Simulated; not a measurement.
# Ru2TbSi2, PBE: a self-consistent calculation at fixed positions

Program: an electronic-structure code (development build), plane waves with its own PAW datasets. The cell is a slab in vacuum. It was generated, and needn't be a real material.

## Input

Lengths are in Å, energies in eV and positions fractional. Keys for the starting density, mixing and convergence are left out.

```yaml
crystal:
  lattice:
    - [4.151674, 0.0, 0.0]
    - [2.180247, -5.387571, 0.0]
    - [0.0, 0.0, 19.70229466]
  atoms:
    - { symbol: Ru, position: [0.858533, 0.175773, 0.56857817], spin: 2.0 }
    - { symbol: Ru, position: [0.251699, 0.366854, 0.47505908], spin: -2.0 }
    - { symbol: Tb, position: [0.996291, 0.954238, 0.43142183], spin: 6.0 }
    - { symbol: Si, position: [0.439551, 0.976691, 0.54719015], spin: 0.0 }
    - { symbol: Si, position: [0.671674, 0.56799, 0.50565508], spin: 0.0 }
kpoints:
  mp_grid: { grid: [5, 4, 1], shift: [0.0, 0.5, 0.0] }
magnetization:
  spin_polarized: true
scf:
  occupations: { method: gaussian, width: 0.015 }
hamiltonian:
  pseudopotentials: { kind: paw }
  xc: pbe
efield:
  axis: 3
  dipole_correction: true
basis:
  ecutwfc: 420
```

## Result

- Free energy: -22970.6920 eV per cell, -4594.1384 eV per atom (its zero depends on the PAW datasets)
- Energy extrapolated to zero smearing: -22970.6915 eV per cell
- Valence electrons: 59
- k-points at the start of the run: 10
- Spin: collinear
- Total spin moment of the cell: about 5.8 μB

Electrons near each atom are the smooth valence density's integral over a sphere (radii in Å: Ru 1.40, Tb 1.40, Si 1.40). The spheres may overlap, only waves up to 11 Å⁻¹ are summed, and the values aren't ionic charges. The spin moments are the program's own, from other spheres that don't overlap.

| Atom | Electrons | Spin moment, μB |
|---|---|---|
| Ru 1 | 15.14 | -0.01 |
| Ru 2 | 15.12 | -0.08 |
| Tb 3 | 16.70 | 5.75 |
| Si 4 | 3.66 | 0.00 |
| Si 5 | 3.60 | 0.00 |

Long-wave Fourier components of the smooth valence density, as its integral over the cell times exp(-iG·r), in electrons:

| h k l | d, Å | Re | Im |
|---|---|---|---|
| 0 0 1 | 19.702 | -54.6 | -2.36 |
| 0 0 2 | 9.851 | 42.6 | 4.44 |
| 0 0 3 | 6.567 | -26.5 | -6.08 |
| 0 1 0 | 5.388 | 12.1 | -16.2 |
| 0 1 1 | 5.197 | -5.14 | 13.8 |
| 0 1 -1 | 5.197 | -15.1 | 16.7 |
| 0 0 4 | 4.926 | 10.0 | 7.20 |
| 0 1 2 | 4.727 | -3.79 | -10.1 |
| 0 1 -2 | 4.727 | 13.3 | -15.1 |
| 0 1 3 | 4.165 | 12.2 | 6.31 |
| 0 1 -3 | 4.165 | -7.42 | 11.6 |
| 0 0 5 | 3.941 | 3.45 | -7.75 |
| 1 1 0 | 3.899 | 14.2 | 6.81 |
| 1 0 0 | 3.849 | 18.2 | -1.50 |

This state isn't known to be the ground state. An open f shell has many self-consistent states, and a run often ends in a higher one.
